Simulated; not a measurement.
# Bi2Sn2O8, r2SCAN: a self-consistent calculation at fixed positions

Program: an electronic-structure code (development build), plane waves with its own PAW datasets. The cell is a known structure type with other elements put in, at an estimated volume. It was generated, and needn't be a real material.

## Input

Lengths are in Å, energies in eV and positions fractional. Keys for the starting density, mixing and convergence are left out.

```yaml
crystal:
  lattice:
    - [5.006636, 0.0, 0.0]
    - [0.0, 7.269952, 0.0]
    - [-0.526092, 0.0, 4.811448]
  atoms:
    - { symbol: Bi, position: [0.14343, 0.25, 0.1675] }
    - { symbol: Bi, position: [0.85657, 0.75, 0.8325] }
    - { symbol: Sn, position: [0.3736, 0.75, 0.3042] }
    - { symbol: Sn, position: [0.6264, 0.25, 0.6958] }
    - { symbol: O, position: [0.678, 0.75, 0.23] }
    - { symbol: O, position: [0.322, 0.25, 0.77] }
    - { symbol: O, position: [0.599, 0.25, 0.368] }
    - { symbol: O, position: [0.401, 0.75, 0.632] }
    - { symbol: O, position: [0.208, 0.579, 0.174] }
    - { symbol: O, position: [0.792, 0.079, 0.826] }
    - { symbol: O, position: [0.792, 0.421, 0.826] }
    - { symbol: O, position: [0.208, 0.921, 0.174] }
kpoints:
  mp_grid: { grid: [4, 3, 4], shift: [0.5, 0.0, 0.0] }
magnetization:
  spin_polarized: false
scf:
  occupations: { method: fermi_dirac }
  lower_state_search: "off"
hamiltonian:
  pseudopotentials: { kind: paw }
  xc: r2scan
basis:
  ecutwfc: 500
```

## Result

- Free energy: -41414.9516 eV per cell, -3451.2460 eV per atom (its zero depends on the PAW datasets)
- Energy extrapolated to zero smearing: -41414.8075 eV per cell
- Valence electrons: 106
- k-points at the start of the run: 16
- Spin: not polarised

Electrons near each atom are the smooth valence density's integral over a sphere (radii in Å: Bi 1.40, Sn 1.40, O 0.95). The spheres may overlap, only waves up to 11 Å⁻¹ are summed, and the values aren't ionic charges.

| Atom | Electrons |
|---|---|
| Bi 1 | 12.47 |
| Bi 2 | 12.47 |
| Sn 3 | 17.25 |
| Sn 4 | 17.25 |
| O 5 | 6.02 |
| O 6 | 6.02 |
| O 7 | 6.03 |
| O 8 | 6.03 |
| O 9 | 6.02 |
| O 10 | 6.02 |
| O 11 | 6.02 |
| O 12 | 6.02 |

Long-wave Fourier components of the smooth valence density, as its integral over the cell times exp(-iG·r), in electrons:

| h k l | d, Å | Re | Im |
|---|---|---|---|
| 1 0 0 | 4.977 | -9.36 | 0.00 |
| 0 0 1 | 4.811 | 7.91 | 0.00 |
| 1 1 0 | 4.107 | 4.77 | 0.00 |
| 1 -1 0 | 4.107 | -4.77 | 0.00 |
| 0 1 1 | 4.012 | 12.8 | 0.00 |
| 0 1 -1 | 4.012 | -12.8 | 0.00 |
| 1 0 -1 | 3.664 | 46.4 | 0.00 |
| 0 2 0 | 3.635 | -45.9 | 0.00 |
| 1 0 1 | 3.285 | -10.5 | 0.00 |
| 1 1 -1 | 3.272 | 5.37 | 0.00 |
| 1 -1 -1 | 3.272 | -5.37 | 0.00 |
| 1 1 1 | 2.994 | -26.1 | 0.00 |
| 1 -1 1 | 2.994 | 26.1 | 0.00 |
| 1 2 0 | 2.935 | 15.5 | 0.00 |

This state isn't known to be the ground state.
